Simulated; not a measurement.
# KNi2In9, a composed functional: a self-consistent calculation at fixed positions

Program: an electronic-structure code (development build), plane waves with its own PAW datasets. The cell is strained, with displaced atoms. It was generated, and needn't be a real material.

## Input

Lengths are in Å, energies in eV and positions fractional. Keys for the starting density, mixing and convergence are left out.

```yaml
crystal:
  lattice:
    - [4.509046, 7.640124, 0.346156]
    - [-4.46406, 7.614151, 0.284927]
    - [0.029516, 0.17564, 4.402286]
  atoms:
    - { symbol: K, position: [0.976773, 0.001504, 0.946995] }
    - { symbol: Ni, position: [0.325965, 0.338849, 0.972537] }
    - { symbol: Ni, position: [0.677213, 0.648189, 0.018813] }
    - { symbol: In, position: [0.244462, 0.206615, 0.513193] }
    - { symbol: In, position: [0.795446, 0.395643, 0.513218] }
    - { symbol: In, position: [0.612391, 0.194101, 0.488028] }
    - { symbol: In, position: [0.792667, 0.804981, 0.478273] }
    - { symbol: In, position: [0.225032, 0.570506, 0.464489] }
    - { symbol: In, position: [0.410146, 0.814358, 0.542467] }
    - { symbol: In, position: [0.004837, 0.477815, 0.01506] }
    - { symbol: In, position: [0.50391, 0.492768, 0.037298] }
    - { symbol: In, position: [0.484856, 0.02592, 0.952238] }
kpoints:
  mp_grid: { grid: [3, 3, 4], shift: [0.0, 0.0, 0.0] }
magnetization:
  spin_polarized: false
scf:
  occupations: { method: methfessel_paxton, width: 0.0107 }
  lower_state_search: "off"
hamiltonian:
  pseudopotentials: { kind: paw }
  xc:
    exchange: { pbe: { weight: 1.0, kappa: 0.527, mu: 0.2547 } }
    correlation: pbe
basis:
  ecutwfc: 420
```

## Result

- Free energy: -63778.4339 eV per cell, -5314.8695 eV per atom (its zero depends on the PAW datasets)
- Energy extrapolated to zero smearing: -63778.4339 eV per cell
- Valence electrons: 162
- k-points at the start of the run: 19
- Spin: not polarised

Electrons near each atom are the smooth valence density's integral over a sphere (radii in Å: K 1.40, Ni 1.38, In 1.40). The spheres may overlap, only waves up to 11 Å⁻¹ are summed, and the values aren't ionic charges.

| Atom | Electrons |
|---|---|
| K 1 | 7.83 |
| Ni 2 | 17.76 |
| Ni 3 | 17.49 |
| In 4 | 11.52 |
| In 5 | 11.42 |
| In 6 | 11.49 |
| In 7 | 11.39 |
| In 8 | 11.43 |
| In 9 | 11.41 |
| In 10 | 11.53 |
| In 11 | 11.58 |
| In 12 | 11.58 |

Long-wave Fourier components of the smooth valence density, as its integral over the cell times exp(-iG·r), in electrons:

| h k l | d, Å | Re | Im |
|---|---|---|---|
| 1 0 0 | 7.746 | -29.6 | 0.73 |
| 0 1 0 | 7.712 | -27.4 | -7.54 |
| 1 1 0 | 7.608 | -27.7 | 3.28 |
| 1 -1 0 | 4.486 | 17.4 | -0.58 |
| 2 1 0 | 4.425 | 21.4 | 7.17 |
| 1 2 0 | 4.406 | 18.8 | 5.03 |
| 0 0 1 | 4.391 | 7.78 | 2.65 |
| 1 1 1 | 3.944 | -9.71 | -4.71 |
| 1 0 1 | 3.909 | -3.77 | -2.35 |
| 2 0 0 | 3.873 | -13.1 | 8.26 |
| 0 1 1 | 3.866 | -13.1 | 7.72 |
| 0 2 0 | 3.856 | 1.49 | 2.92 |
| 2 2 0 | 3.804 | -2.78 | 0.29 |
| 0 1 -1 | 3.768 | -21.4 | -10.1 |

This state isn't known to be the ground state.
